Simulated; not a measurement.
# ScH2O2, PBE: a self-consistent calculation at fixed positions

Program: an electronic-structure code (development build), plane waves with its own PAW datasets. The system is an isolated atom, molecule or cluster in a periodic box.

## Input

Lengths are in Å, energies in eV and positions fractional. Keys for the starting density, mixing and convergence are left out.

```yaml
crystal:
  lattice:
    - [9.858542, 0.0, 0.0]
    - [0.0, 9.858542, 0.0]
    - [0.0, 0.0, 9.858542]
  atoms:
    - { symbol: Sc, position: [0.5, 0.5, 0.5], spin: 0.333 }
    - { symbol: H, position: [0.618726681, 0.618726681, 0.618726681] }
    - { symbol: H, position: [0.618726681, 0.381273319, 0.381273319] }
    - { symbol: O, position: [0.386381838, 0.613618162, 0.386381838], spin: 0.333 }
    - { symbol: O, position: [0.386381838, 0.386381838, 0.613618162], spin: 0.333 }
kpoints:
  mp_grid: { grid: [1, 1, 1], shift: [0.0, 0.0, 0.0] }
magnetization:
  spin_polarized: true
scf:
  occupations: { method: gaussian, width: 0.1935 }
hamiltonian:
  pseudopotentials: { kind: paw }
  xc: pbe
basis:
  ecutwfc: 420
```

## Result

- Free energy: -3295.1865 eV per cell, -659.0373 eV per atom (its zero depends on the PAW datasets)
- Energy extrapolated to zero smearing: -3295.1352 eV per cell
- Valence electrons: 25
- k-points at the start of the run: 1 (the crystal's symmetry wasn't imposed)
- Spin: collinear
- Total spin moment of the cell: about 3.0 μB

Electrons near each atom are the smooth valence density's integral over a sphere (radii in Å: Sc 1.40, H 0.66, O 0.95). The spheres may overlap, only waves up to 11 Å⁻¹ are summed, and the values aren't ionic charges. The spin moments are the program's own, from other spheres that don't overlap.

| Atom | Electrons | Spin moment, μB |
|---|---|---|
| Sc 1 | 9.95 | 0.00 |
| H 2 | 0.54 | 0.36 |
| H 3 | 0.54 | 0.38 |
| O 4 | 5.36 | 0.77 |
| O 5 | 5.36 | 0.79 |

Long-wave Fourier components of the smooth valence density, as its integral over the cell times exp(-iG·r), in electrons:

| h k l | d, Å | Re | Im |
|---|---|---|---|
| 0 0 1 | 9.858 | -20.4 | 0.01 |
| 0 1 0 | 9.858 | -20.4 | 0.02 |
| 1 0 0 | 9.858 | -20.4 | -6.62 |
| 0 1 1 | 6.971 | 21.1 | -0.01 |
| 0 1 -1 | 6.971 | 12.7 | -0.02 |
| 1 0 1 | 6.971 | 16.9 | 4.85 |
| 1 0 -1 | 6.971 | 16.9 | 4.84 |
| 1 1 0 | 6.971 | 16.9 | 4.84 |
| 1 -1 0 | 6.971 | 16.9 | 4.85 |
| 1 1 1 | 5.692 | -17.4 | -7.38 |
| 1 1 -1 | 5.692 | -11.3 | 0.29 |
| 1 -1 1 | 5.692 | -11.3 | 0.25 |
| 1 -1 -1 | 5.692 | -17.4 | -7.34 |
| 0 0 2 | 4.929 | 10.1 | -0.07 |

This state isn't known to be the ground state.
